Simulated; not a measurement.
# Ni2Ca3C4, r2SCAN +U: a self-consistent calculation at fixed positions

Program: an electronic-structure code (development build), plane waves with its own PAW datasets. The cell is a crystal's, with a point defect. It was generated, and needn't be a real material.

## Input

Lengths are in Å, energies in eV and positions fractional. Keys for the starting density, mixing and convergence are left out.

```yaml
crystal:
  lattice:
    - [0.00078, 6.993204, 0.011812]
    - [3.501248, 0.00039, 0.000729]
    - [1.749575, 1.738415, -5.978352]
  atoms:
    - { symbol: Ni, position: [0.002397, 0.056648, 0.975253] }
    - { symbol: Ni, position: [0.488685, 0.037198, 0.972404] }
    - { symbol: Ca, position: [0.681932, 0.35789, 0.307177] }
    - { symbol: Ca, position: [0.320973, 0.648196, 0.703114] }
    - { symbol: Ca, position: [0.840299, 0.698056, 0.663866] }
    - { symbol: C, position: [0.081557, 0.103189, 0.706436] }
    - { symbol: C, position: [0.565395, 0.209, 0.701807] }
    - { symbol: C, position: [0.434142, 0.840226, 0.320834] }
    - { symbol: C, position: [0.927794, 0.882778, 0.279784] }
kpoints:
  mp_grid: { grid: [3, 5, 3], shift: [0.5, 0.0, 0.5] }
magnetization:
  spin_polarized: false
scf:
  occupations: { method: fermi_dirac }
  lower_state_search: "off"
hamiltonian:
  pseudopotentials: { kind: paw }
  xc: r2scan
  hubbard:
    projectors: all-electron-ortho-atomic
    sites: [{ species: Ni, l: d, u_eff: 5.95 }]
total_charge: 1
basis:
  ecutwfc: 500
```

## Result

- Free energy: -18151.9920 eV per cell, -2016.8880 eV per atom (its zero depends on the PAW datasets)
- Energy extrapolated to zero smearing: -18151.8656 eV per cell
- Valence electrons: 81
- k-points at the start of the run: 23
- Spin: not polarised

Electrons near each atom are the smooth valence density's integral over a sphere (radii in Å: Ni 1.38, Ca 1.40, C 1.06). The spheres may overlap, only waves up to 11 Å⁻¹ are summed, and the values aren't ionic charges.

| Atom | Electrons |
|---|---|
| Ni 1 | 18.45 |
| Ni 2 | 18.13 |
| Ca 3 | 8.69 |
| Ca 4 | 8.77 |
| Ca 5 | 8.67 |
| C 6 | 3.80 |
| C 7 | 3.90 |
| C 8 | 3.29 |
| C 9 | 3.48 |

Eigenvalues of the Hubbard occupation matrices (for one spin):

- Ni 1 3d: 0.75 0.76 0.87 0.99 0.99
- Ni 2 3d: 0.75 0.78 0.87 0.99 0.99

Long-wave Fourier components of the smooth valence density, as its integral over the cell times exp(-iG·r), in electrons:

| h k l | d, Å | Re | Im |
|---|---|---|---|
| 1 0 0 | 6.718 | -2.81 | 5.59 |
| 0 0 1 | 5.982 | 19.0 | 12.8 |
| 1 0 1 | 5.249 | 9.57 | -2.12 |
| 1 0 -1 | 3.955 | -6.61 | -6.69 |
| 0 1 0 | 3.361 | 23.8 | -2.55 |
| 0 1 1 | 3.360 | 23.4 | -8.60 |
| 2 0 0 | 3.359 | 24.4 | 7.01 |
| 2 0 1 | 3.353 | 23.7 | 1.41 |
| 1 1 1 | 3.104 | -5.09 | -6.84 |
| 1 -1 0 | 3.104 | -0.53 | -4.99 |
| 1 0 2 | 3.067 | 0.57 | -7.17 |
| 0 0 2 | 2.991 | 6.73 | 4.59 |
| 1 1 0 | 2.916 | 6.37 | -1.50 |
| 1 -1 -1 | 2.915 | 3.42 | 0.26 |

This state isn't known to be the ground state.
